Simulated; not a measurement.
# CoNbSn, PBE0: a self-consistent calculation at fixed positions

Program: an electronic-structure code (development build), plane waves with its own PAW datasets. The cell matches entry 1525308 of the Crystallography Open Database, at 1.001 times its volume per atom.

## Input

Lengths are in Å, energies in eV and positions fractional. Keys for the starting density, mixing and convergence are left out.

```yaml
crystal:
  lattice:
    - [0.0, 2.97698586, 2.97698586]
    - [2.97698586, 0.0, 2.97698586]
    - [2.97698586, 2.97698586, 0.0]
  atoms:
    - { symbol: Co, position: [0.5, 0.5, 0.5], spin: 3.0 }
    - { symbol: Nb, position: [0.25, 0.25, 0.25], spin: 1.0 }
    - { symbol: Sn, position: [0.0, 0.0, 0.0] }
kpoints:
  mp_grid: { grid: [5, 5, 5], shift: [0, 0, 0] }
magnetization:
  spin_polarized: true
scf:
  occupations: { method: fermi_dirac }
hamiltonian:
  pseudopotentials: { kind: paw }
  xc: pbe0
basis:
  ecutwfc: 420
```

## Result

- Free energy: -15703.7058 eV per cell, -5234.5686 eV per atom (its zero depends on the PAW datasets)
- Energy extrapolated to zero smearing: -15703.6977 eV per cell
- Valence electrons: 44
- k-points at the start of the run: 10
- Spin: collinear
- Total spin moment of the cell: about 1.7 μB

Electrons near each atom are the smooth valence density's integral over a sphere (radii in Å: Co 1.39, Nb 1.40, Sn 1.40). The spheres may overlap, only waves up to 11 Å⁻¹ are summed, and the values aren't ionic charges. The spin moments are the program's own, from other spheres that don't overlap.

| Atom | Electrons | Spin moment, μB |
|---|---|---|
| Co 1 | 16.75 | 1.91 |
| Nb 2 | 11.77 | -0.13 |
| Sn 3 | 12.80 | 0.02 |

Long-wave Fourier components of the smooth valence density, as its integral over the cell times exp(-iG·r), in electrons:

| h k l | d, Å | Re | Im |
|---|---|---|---|
| 1 1 1 | 3.438 | -4.28 | 7.72 |
| 0 0 1 | 3.438 | -4.28 | -7.72 |
| 0 1 0 | 3.438 | -4.28 | -7.72 |
| 1 0 0 | 3.438 | -4.28 | -7.72 |
| 0 1 1 | 2.977 | 13.9 | 0.00 |
| 1 0 1 | 2.977 | 13.9 | 0.00 |
| 1 1 0 | 2.977 | 13.9 | 0.00 |
| 0 1 -1 | 2.105 | 19.6 | 0.00 |
| 1 0 -1 | 2.105 | 19.6 | 0.00 |
| 1 1 2 | 2.105 | 19.6 | 0.00 |
| 1 2 1 | 2.105 | 19.6 | 0.00 |
| 1 -1 0 | 2.105 | 19.6 | 0.00 |
| 2 1 1 | 2.105 | 19.6 | 0.00 |
| 0 2 1 | 1.795 | -4.22 | 2.89 |

This state isn't known to be the ground state.
